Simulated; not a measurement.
# Si2Fe2Te6, PBE: a self-consistent calculation at fixed positions

Program: an electronic-structure code (development build), plane waves with its own PAW datasets. The cell is a known structure type with other elements put in, at an estimated volume. It was generated, and needn't be a real material.

## Input

Lengths are in Å, energies in eV and positions fractional. Keys for the starting density, mixing and convergence are left out.

```yaml
crystal:
  lattice:
    - [6.685408, 0.0, 0.0]
    - [-3.342704, 5.789734, 0.0]
    - [-3.342704, 1.929911, 7.042887]
  atoms:
    - { symbol: Si, position: [0.5569, 0.4431, 0.6707] }
    - { symbol: Fe, position: [0.8313, 0.1687, 0.4939] }
    - { symbol: Fe, position: [0.1658, 0.8342, 0.4974] }
    - { symbol: Te, position: [0.5697, 0.0582, 0.7438] }
    - { symbol: Te, position: [0.9418, 0.7677, 0.7438] }
    - { symbol: Te, position: [0.2323, 0.4303, 0.7438] }
    - { symbol: Si, position: [0.4437, 0.5563, 0.3311] }
    - { symbol: Te, position: [0.4115, 0.917, 0.24] }
    - { symbol: Te, position: [0.083, 0.2545, 0.24] }
    - { symbol: Te, position: [0.7455, 0.5885, 0.24] }
kpoints:
  mp_grid: { grid: [3, 3, 3], shift: [0.0, 0.0, 0.0] }
magnetization:
  spin_polarized: false
scf:
  occupations: { method: fermi_dirac }
  lower_state_search: "off"
hamiltonian:
  pseudopotentials: { kind: paw }
  xc: pbe
basis:
  ecutwfc: 420
```

## Result

- Free energy: -52110.0226 eV per cell, -5211.0023 eV per atom (its zero depends on the PAW datasets)
- Energy extrapolated to zero smearing: -52109.8348 eV per cell
- Valence electrons: 136
- k-points at the start of the run: 6
- Spin: not polarised

Electrons near each atom are the smooth valence density's integral over a sphere (radii in Å: Si 1.40, Fe 1.40, Te 1.40). The spheres may overlap, only waves up to 11 Å⁻¹ are summed, and the values aren't ionic charges.

| Atom | Electrons |
|---|---|
| Si 1 | 3.67 |
| Fe 2 | 15.22 |
| Fe 3 | 15.33 |
| Te 4 | 14.13 |
| Te 5 | 14.13 |
| Te 6 | 14.13 |
| Si 7 | 4.04 |
| Te 8 | 14.19 |
| Te 9 | 14.19 |
| Te 10 | 14.19 |

Long-wave Fourier components of the smooth valence density, as its integral over the cell times exp(-iG·r), in electrons:

| h k l | d, Å | Re | Im |
|---|---|---|---|
| 0 0 1 | 7.043 | -31.9 | -0.80 |
| 1 0 0 | 5.584 | 10.9 | -3.06 |
| 1 -1 -1 | 5.584 | 10.9 | 3.06 |
| 0 1 0 | 5.584 | 10.9 | 3.06 |
| 1 0 -1 | 5.077 | -12.8 | -1.59 |
| 1 -1 0 | 5.077 | -12.8 | 1.59 |
| 0 1 1 | 5.077 | -12.8 | 1.59 |
| 0 1 -1 | 3.902 | -9.89 | -1.36 |
| 1 0 1 | 3.902 | -9.89 | 1.36 |
| 1 -1 -2 | 3.902 | -9.89 | -1.36 |
| 0 0 2 | 3.521 | -40.0 | -5.11 |
| 1 0 -2 | 3.413 | 12.0 | 2.01 |
| 0 1 2 | 3.413 | 12.0 | -2.01 |
| 1 -1 1 | 3.413 | 12.0 | -2.01 |

This state isn't known to be the ground state.
